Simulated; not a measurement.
# Pd2Re6, r2SCAN: a self-consistent calculation at fixed positions

Program: an electronic-structure code (development build), plane waves with its own PAW datasets. The cell is a known structure type with other elements put in, at an estimated volume. It was generated, and needn't be a real material.

## Input

Lengths are in Å, energies in eV and positions fractional. Keys for the starting density, mixing and convergence are left out.

```yaml
crystal:
  lattice:
    - [4.868419, 0.0, 0.0]
    - [0.0, 4.868419, 0.0]
    - [0.0, 0.0, 4.868419]
  atoms:
    - { symbol: Pd, position: [0.0, 0.0, 0.0] }
    - { symbol: Pd, position: [0.5, 0.5, 0.5] }
    - { symbol: Re, position: [0.25, 0.0, 0.5] }
    - { symbol: Re, position: [0.5, 0.75, 0.0] }
    - { symbol: Re, position: [0.75, 0.0, 0.5] }
    - { symbol: Re, position: [0.5, 0.25, 0.0] }
    - { symbol: Re, position: [0.0, 0.5, 0.75] }
    - { symbol: Re, position: [0.0, 0.5, 0.25] }
kpoints:
  mp_grid: { grid: [4, 4, 4], shift: [0.0, 0.0, 0.0] }
magnetization:
  spin_polarized: false
scf:
  occupations: { method: gaussian, width: 0.0333 }
  lower_state_search: "off"
hamiltonian:
  pseudopotentials: { kind: paw }
  xc: r2scan
basis:
  ecutwfc: 500
```

## Result

- Free energy: -79254.4188 eV per cell, -9906.8023 eV per atom (its zero depends on the PAW datasets)
- Energy extrapolated to zero smearing: -79254.4165 eV per cell
- Valence electrons: 126
- k-points at the start of the run: 10
- Spin: not polarised

Electrons near each atom are the smooth valence density's integral over a sphere (radii in Å: Pd 1.40, Re 1.40). The spheres may overlap, only waves up to 11 Å⁻¹ are summed, and the values aren't ionic charges.

| Atom | Electrons |
|---|---|
| Pd 1 | 17.89 |
| Pd 2 | 17.89 |
| Re 3 | 13.94 |
| Re 4 | 13.94 |
| Re 5 | 13.94 |
| Re 6 | 13.94 |
| Re 7 | 13.94 |
| Re 8 | 13.94 |

Long-wave Fourier components of the smooth valence density, as its integral over the cell times exp(-iG·r), in electrons:

| h k l | d, Å | Re | Im |
|---|---|---|---|
| 0 1 1 | 3.442 | 6.85 | 0.00 |
| 0 1 -1 | 3.442 | 6.85 | 0.00 |
| 1 0 1 | 3.442 | 6.85 | 0.00 |
| 1 0 -1 | 3.442 | 6.85 | 0.00 |
| 1 1 0 | 3.442 | 6.85 | 0.00 |
| 1 -1 0 | 3.442 | 6.85 | 0.00 |
| 0 0 2 | 2.434 | 31.9 | 0.00 |
| 0 2 0 | 2.434 | 31.9 | 0.00 |
| 2 0 0 | 2.434 | 31.9 | 0.00 |
| 0 1 2 | 2.177 | 21.0 | 0.00 |
| 0 1 -2 | 2.177 | 21.0 | 0.00 |
| 0 2 1 | 2.177 | -21.0 | 0.00 |
| 0 2 -1 | 2.177 | -21.0 | 0.00 |
| 1 0 2 | 2.177 | -21.0 | 0.00 |

This state isn't known to be the ground state.
